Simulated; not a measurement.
# In4Ce2Sb8, r2SCAN: a self-consistent calculation at fixed positions

Program: an electronic-structure code (development build), plane waves with its own PAW datasets. The cell is a known structure type with other elements put in, at an estimated volume. It was generated, and needn't be a real material.

## Input

Lengths are in Å, energies in eV and positions fractional. Keys for the starting density, mixing and convergence are left out.

```yaml
crystal:
  lattice:
    - [3.250448, 5.60437, 0.0]
    - [3.250448, -5.60437, 0.0]
    - [0.0, 0.0, -11.221279]
  atoms:
    - { symbol: In, position: [0.2319, 0.7633, 0.0] }
    - { symbol: In, position: [0.7681, 0.2367, 0.0] }
    - { symbol: In, position: [0.7633, 0.2319, 0.5] }
    - { symbol: In, position: [0.2367, 0.7681, 0.5] }
    - { symbol: Ce, position: [0.5, 0.5, 0.75] }
    - { symbol: Ce, position: [0.5, 0.5, 0.25] }
    - { symbol: Sb, position: [0.6577, 0.7945, 0.0] }
    - { symbol: Sb, position: [0.3423, 0.2055, 0.0] }
    - { symbol: Sb, position: [0.7945, 0.6577, 0.5] }
    - { symbol: Sb, position: [0.2055, 0.3423, 0.5] }
    - { symbol: Sb, position: [0.5, 0.0, 0.6836] }
    - { symbol: Sb, position: [0.0, 0.5, 0.8164] }
    - { symbol: Sb, position: [0.5, 0.0, 0.3164] }
    - { symbol: Sb, position: [0.0, 0.5, 0.1836] }
kpoints:
  mp_grid: { grid: [3, 3, 2], shift: [0.0, 0.0, 0.5] }
magnetization:
  spin_polarized: false
scf:
  occupations: { method: gaussian, width: 0.0119 }
  lower_state_search: standard
hamiltonian:
  pseudopotentials: { kind: paw }
  xc: r2scan
basis:
  ecutwfc: 500
```

## Result

- Free energy: -87619.1714 eV per cell, -6258.5122 eV per atom (its zero depends on the PAW datasets)
- Energy extrapolated to zero smearing: -87619.1702 eV per cell
- Valence electrons: 196
- k-points at the start of the run: 4
- Spin: not polarised

Electrons near each atom are the smooth valence density's integral over a sphere (radii in Å: In 1.40, Ce 1.40, Sb 1.40). The spheres may overlap, only waves up to 11 Å⁻¹ are summed, and the values aren't ionic charges.

| Atom | Electrons |
|---|---|
| In 1 | 11.80 |
| In 2 | 11.80 |
| In 3 | 11.80 |
| In 4 | 11.80 |
| Ce 5 | 9.23 |
| Ce 6 | 9.23 |
| Sb 7 | 13.27 |
| Sb 8 | 13.27 |
| Sb 9 | 13.27 |
| Sb 10 | 13.27 |
| Sb 11 | 13.26 |
| Sb 12 | 13.26 |
| Sb 13 | 13.26 |
| Sb 14 | 13.26 |

Long-wave Fourier components of the smooth valence density, as its integral over the cell times exp(-iG·r), in electrons:

| h k l | d, Å | Re | Im |
|---|---|---|---|
| 0 1 0 | 5.623 | -20.0 | 0.00 |
| 1 0 0 | 5.623 | -20.0 | 0.00 |
| 0 0 2 | 5.611 | 42.3 | 0.00 |
| 1 -1 0 | 5.604 | -42.4 | 0.00 |
| 0 1 1 | 5.027 | -0.31 | 0.00 |
| 0 1 -1 | 5.027 | -0.31 | 0.00 |
| 1 0 1 | 5.027 | 0.31 | 0.00 |
| 1 0 -1 | 5.027 | 0.31 | 0.00 |
| 0 1 2 | 3.972 | 10.9 | 0.00 |
| 0 1 -2 | 3.972 | 10.9 | 0.00 |
| 1 0 2 | 3.972 | 10.9 | 0.00 |
| 1 0 -2 | 3.972 | 10.9 | 0.00 |
| 1 -1 2 | 3.965 | 8.02 | 0.00 |
| 1 -1 -2 | 3.965 | 8.02 | 0.00 |

This state isn't known to be the ground state.
